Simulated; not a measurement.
# O4Au2Al2HfPt, PBE: a self-consistent calculation at fixed positions

Program: an electronic-structure code (development build), plane waves with its own PAW datasets. The cell is a stack of two films. It was generated, and needn't be a real material.

## Input

Lengths are in Å, energies in eV and positions fractional. Keys for the starting density, mixing and convergence are left out.

```yaml
crystal:
  lattice:
    - [3.088871, -3.8e-05, -2.1e-05]
    - [-0.728867, -2.893608, 3.0e-06]
    - [-0.000101, 1.1e-05, 14.88284]
  atoms:
    - { symbol: O, position: [0.088957, 0.080594, 0.279978] }
    - { symbol: O, position: [0.763316, 0.373813, 0.6308] }
    - { symbol: O, position: [0.143176, 0.021556, 0.529162] }
    - { symbol: O, position: [0.755265, 0.396697, 0.180025] }
    - { symbol: Au, position: [0.088169, 0.016446, 0.396462] }
    - { symbol: Au, position: [0.774822, 0.421632, 0.063797] }
    - { symbol: Al, position: [0.440827, 0.737658, 0.234926] }
    - { symbol: Al, position: [0.432939, 0.701655, 0.579499] }
    - { symbol: Hf, position: [0.679495, 0.777772, 0.788865] }
    - { symbol: Pt, position: [0.182492, 0.229928, 0.924654] }
kpoints:
  mp_grid: { grid: [6, 6, 2], shift: [0.5, 0.0, 0.5] }
magnetization:
  spin_polarized: false
scf:
  occupations: { method: fermi_dirac }
  lower_state_search: "off"
hamiltonian:
  pseudopotentials: { kind: paw }
  xc: pbe
basis:
  ecutwfc: 420
```

## Result

- Free energy: -57886.0924 eV per cell, -5788.6092 eV per atom (its zero depends on the PAW datasets)
- Energy extrapolated to zero smearing: -57886.0416 eV per cell
- Valence electrons: 112
- k-points at the start of the run: 36
- Spin: not polarised

Electrons near each atom are the smooth valence density's integral over a sphere (radii in Å: O 0.95, Au 1.40, Al 1.40, Hf 1.40, Pt 1.40). The spheres may overlap, only waves up to 11 Å⁻¹ are summed, and the values aren't ionic charges.

| Atom | Electrons |
|---|---|
| O 1 | 6.03 |
| O 2 | 5.73 |
| O 3 | 5.89 |
| O 4 | 6.03 |
| Au 5 | 18.62 |
| Au 6 | 18.55 |
| Al 7 | 3.32 |
| Al 8 | 3.80 |
| Hf 9 | 23.98 |
| Pt 10 | 17.00 |

Long-wave Fourier components of the smooth valence density, as its integral over the cell times exp(-iG·r), in electrons:

| h k l | d, Å | Re | Im |
|---|---|---|---|
| 0 0 1 | 14.883 | 13.5 | 7.06 |
| 0 0 2 | 7.441 | 0.24 | 16.6 |
| 0 0 3 | 4.961 | -4.28 | -15.8 |
| 0 0 4 | 3.721 | -3.48 | -12.6 |
| 1 0 0 | 2.995 | 15.1 | 13.9 |
| 0 0 5 | 2.977 | 16.0 | 3.72 |
| 1 0 -1 | 2.936 | 3.39 | 27.7 |
| 1 0 1 | 2.936 | -18.0 | -1.33 |
| 0 1 0 | 2.894 | 6.98 | -8.09 |
| 0 1 -1 | 2.840 | -4.28 | -5.71 |
| 0 1 1 | 2.840 | -36.0 | -8.82 |
| 1 0 -2 | 2.779 | -9.34 | -24.4 |
| 1 0 2 | 2.779 | 32.1 | -8.57 |
| 0 1 -2 | 2.697 | 3.70 | -44.6 |

This state isn't known to be the ground state.
